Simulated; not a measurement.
# B2ErCo2, PBE +U: a self-consistent calculation at fixed positions

Program: an electronic-structure code (development build), plane waves with its own PAW datasets. The cell is strained, with displaced atoms. It was generated, and needn't be a real material.

## Input

Lengths are in Å, energies in eV and positions fractional. Keys for the starting density, mixing and convergence are left out.

```yaml
crystal:
  lattice:
    - [-0.012175, 3.577386, -0.063007]
    - [3.631306, -0.012175, 0.099017]
    - [1.681626, 1.864016, -4.638325]
  atoms:
    - { symbol: B, position: [0.398986, 0.352396, 0.253664] }
    - { symbol: B, position: [0.612533, 0.614272, 0.749688] }
    - { symbol: Er, position: [0.96446, 0.008767, 0.014114], spin: 3.0 }
    - { symbol: Co, position: [0.754505, 0.234212, 0.485819], spin: 3.0 }
    - { symbol: Co, position: [0.264044, 0.764071, 0.507742], spin: 3.0 }
kpoints:
  mp_grid: { grid: [6, 5, 4], shift: [0.5, 0.0, 0.5] }
magnetization:
  spin_polarized: true
scf:
  occupations: { method: cold, width: 0.0409 }
hamiltonian:
  pseudopotentials: { kind: paw }
  xc: pbe
  hubbard:
    projectors: all-electron-ortho-atomic
    sites:
      - { species: Co, l: d, u_eff: 5.86 }
      - { species: Er, l: f, u_eff: 2.82 }
basis:
  ecutwfc: 420
```

## Result

- Free energy: -22644.6504 eV per cell, -4528.9301 eV per atom (its zero depends on the PAW datasets)
- Energy extrapolated to zero smearing: -22644.6504 eV per cell
- Valence electrons: 62
- k-points at the start of the run: 60
- Spin: collinear
- Total spin moment of the cell: about 6.2 μB

Electrons near each atom are the smooth valence density's integral over a sphere (radii in Å: B 1.15, Er 1.40, Co 1.39). The spheres may overlap, only waves up to 11 Å⁻¹ are summed, and the values aren't ionic charges. The spin moments are the program's own, from other spheres that don't overlap.

| Atom | Electrons | Spin moment, μB |
|---|---|---|
| B 1 | 2.86 | -0.11 |
| B 2 | 2.77 | -0.13 |
| Er 3 | 20.01 | 2.91 |
| Co 4 | 17.17 | 1.67 |
| Co 5 | 17.16 | 1.69 |

Long-wave Fourier components of the smooth valence density, as its integral over the cell times exp(-iG·r), in electrons:

| h k l | d, Å | Re | Im |
|---|---|---|---|
| 0 0 1 | 4.649 | -11.7 | -2.20 |
| 0 1 0 | 3.443 | 15.9 | -1.12 |
| 1 0 1 | 3.377 | 16.0 | 2.10 |
| 0 1 1 | 3.318 | 8.49 | -2.55 |
| 1 0 0 | 3.299 | 11.6 | 3.55 |
| 1 -1 0 | 2.553 | -8.69 | 4.66 |
| 1 1 1 | 2.540 | -7.83 | 1.86 |
| 0 1 -1 | 2.422 | 13.0 | 0.58 |
| 1 0 2 | 2.383 | 9.79 | 0.54 |
| 0 0 2 | 2.325 | 31.2 | -1.17 |
| 1 0 -1 | 2.303 | 11.3 | 3.59 |
| 1 -1 1 | 2.300 | 32.5 | 1.30 |
| 0 1 2 | 2.295 | 17.3 | -2.33 |
| 1 1 0 | 2.241 | 32.1 | 0.81 |

This state isn't known to be the ground state. An open f shell has many self-consistent states, and a run often ends in a higher one.
